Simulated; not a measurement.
# Ge2InAlNd, r2SCAN: a self-consistent calculation at fixed positions

Program: an electronic-structure code (development build), plane waves with its own PAW datasets. The cell is a crystal's, with a point defect. It was generated, and needn't be a real material.

## Input

Lengths are in Å, energies in eV and positions fractional. Keys for the starting density, mixing and convergence are left out.

```yaml
crystal:
  lattice:
    - [2.232055, 3.825097, -0.048785]
    - [-2.123858, 3.762629, -0.13512]
    - [0.138168, -0.169923, 7.131565]
  atoms:
    - { symbol: Ge, position: [0.334447, 0.310314, 0.273423] }
    - { symbol: Ge, position: [0.673291, 0.660331, 0.748252] }
    - { symbol: In, position: [0.337887, 0.31191, 0.635953] }
    - { symbol: Al, position: [0.643339, 0.694847, 0.361558] }
    - { symbol: Nd, position: [0.008996, 0.02784, 0.008889] }
kpoints:
  mp_grid: { grid: [5, 5, 3], shift: [0.5, 0.5, 0.0] }
magnetization:
  spin_polarized: false
scf:
  occupations: { method: cold, width: 0.0592 }
  lower_state_search: standard
hamiltonian:
  pseudopotentials: { kind: paw }
  xc: r2scan
basis:
  ecutwfc: 500
```

## Result

- Free energy: -22102.0732 eV per cell, -4420.4146 eV per atom (its zero depends on the PAW datasets)
- Energy extrapolated to zero smearing: -22102.0719 eV per cell
- Valence electrons: 58
- k-points at the start of the run: 38
- Spin: not polarised

Electrons near each atom are the smooth valence density's integral over a sphere (radii in Å: Ge 1.40, In 1.40, Al 1.40, Nd 1.40). The spheres may overlap, only waves up to 11 Å⁻¹ are summed, and the values aren't ionic charges.

| Atom | Electrons |
|---|---|
| Ge 1 | 13.22 |
| Ge 2 | 13.15 |
| In 3 | 11.63 |
| Al 4 | 2.01 |
| Nd 5 | 11.52 |

Long-wave Fourier components of the smooth valence density, as its integral over the cell times exp(-iG·r), in electrons:

| h k l | d, Å | Re | Im |
|---|---|---|---|
| 0 0 1 | 7.121 | 0.81 | 6.49 |
| 1 0 0 | 3.824 | -7.67 | -7.11 |
| 1 1 0 | 3.789 | -9.98 | 3.63 |
| 0 1 0 | 3.726 | -5.43 | -9.70 |
| 0 0 2 | 3.561 | -14.4 | -5.74 |
| 1 1 -1 | 3.415 | 0.35 | -4.21 |
| 1 0 1 | 3.384 | -0.88 | 2.10 |
| 0 1 -1 | 3.384 | 22.3 | 8.99 |
| 1 0 -1 | 3.354 | 23.6 | 8.02 |
| 1 1 1 | 3.279 | 22.7 | -9.36 |
| 0 1 1 | 3.225 | -2.19 | 0.30 |
| 1 1 -2 | 2.660 | 12.6 | -2.71 |
| 0 1 -2 | 2.653 | 17.7 | -0.72 |
| 1 0 2 | 2.620 | 11.0 | 1.42 |

This state isn't known to be the ground state.
